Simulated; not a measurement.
# YSi2, a composed functional: a self-consistent calculation at fixed positions

Program: an electronic-structure code (development build), plane waves with its own PAW datasets. The cell matches entry 4344493 of the Crystallography Open Database, at 1.021 times its volume per atom.

## Input

Lengths are in Å, energies in eV and positions fractional. Keys for the starting density, mixing and convergence are left out.

```yaml
crystal:
  lattice:
    - [3.8565569, 0.0, 0.0]
    - [-1.92827845, 3.33987897, 0.0]
    - [0.0, 0.0, 4.16870642]
  atoms:
    - { symbol: "Y", position: [0.0, 0.0, 0.0] }
    - { symbol: Si, position: [0.3333, 0.6667, 0.5] }
    - { symbol: Si, position: [0.6666, 0.3333, 0.5] }
kpoints:
  mp_grid: { grid: [5, 5, 4], shift: [0.0, 0.0, 0.0] }
magnetization:
  spin_polarized: false
scf:
  occupations: { method: fermi_dirac }
  lower_state_search: "off"
hamiltonian:
  pseudopotentials: { kind: paw }
  xc: { exchange: slater, correlation: lyp }
basis:
  ecutwfc: 420
```

## Result

- Free energy: -4892.9441 eV per cell, -1630.9814 eV per atom (its zero depends on the PAW datasets)
- Energy extrapolated to zero smearing: -4892.9248 eV per cell
- Valence electrons: 19
- k-points at the start of the run: 27
- Spin: not polarised

Electrons near each atom are the smooth valence density's integral over a sphere (radii in Å: Y 1.40, Si 1.40). The spheres may overlap, only waves up to 11 Å⁻¹ are summed, and the values aren't ionic charges.

| Atom | Electrons |
|---|---|
| Y 1 | 9.00 |
| Si 2 | 3.89 |
| Si 3 | 3.89 |

Long-wave Fourier components of the smooth valence density, as its integral over the cell times exp(-iG·r), in electrons:

| h k l | d, Å | Re | Im |
|---|---|---|---|
| 0 0 1 | 4.169 | 2.98 | 0.00 |
| 0 1 0 | 3.340 | 4.45 | 0.00 |
| 1 0 0 | 3.340 | 4.45 | 0.00 |
| 1 -1 0 | 3.340 | 4.45 | 0.00 |
| 0 1 1 | 2.607 | 5.03 | 0.00 |
| 0 1 -1 | 2.607 | 5.03 | 0.00 |
| 1 0 1 | 2.607 | 5.03 | 0.00 |
| 1 0 -1 | 2.607 | 5.03 | 0.00 |
| 1 -1 1 | 2.607 | 5.03 | 0.00 |
| 1 -1 -1 | 2.607 | 5.03 | 0.00 |
| 0 0 2 | 2.084 | 3.29 | 0.00 |
| 1 1 0 | 1.928 | 2.54 | 0.00 |
| 1 -2 0 | 1.928 | 2.54 | 0.00 |
| 2 -1 0 | 1.928 | 2.54 | 0.00 |

This state isn't known to be the ground state.
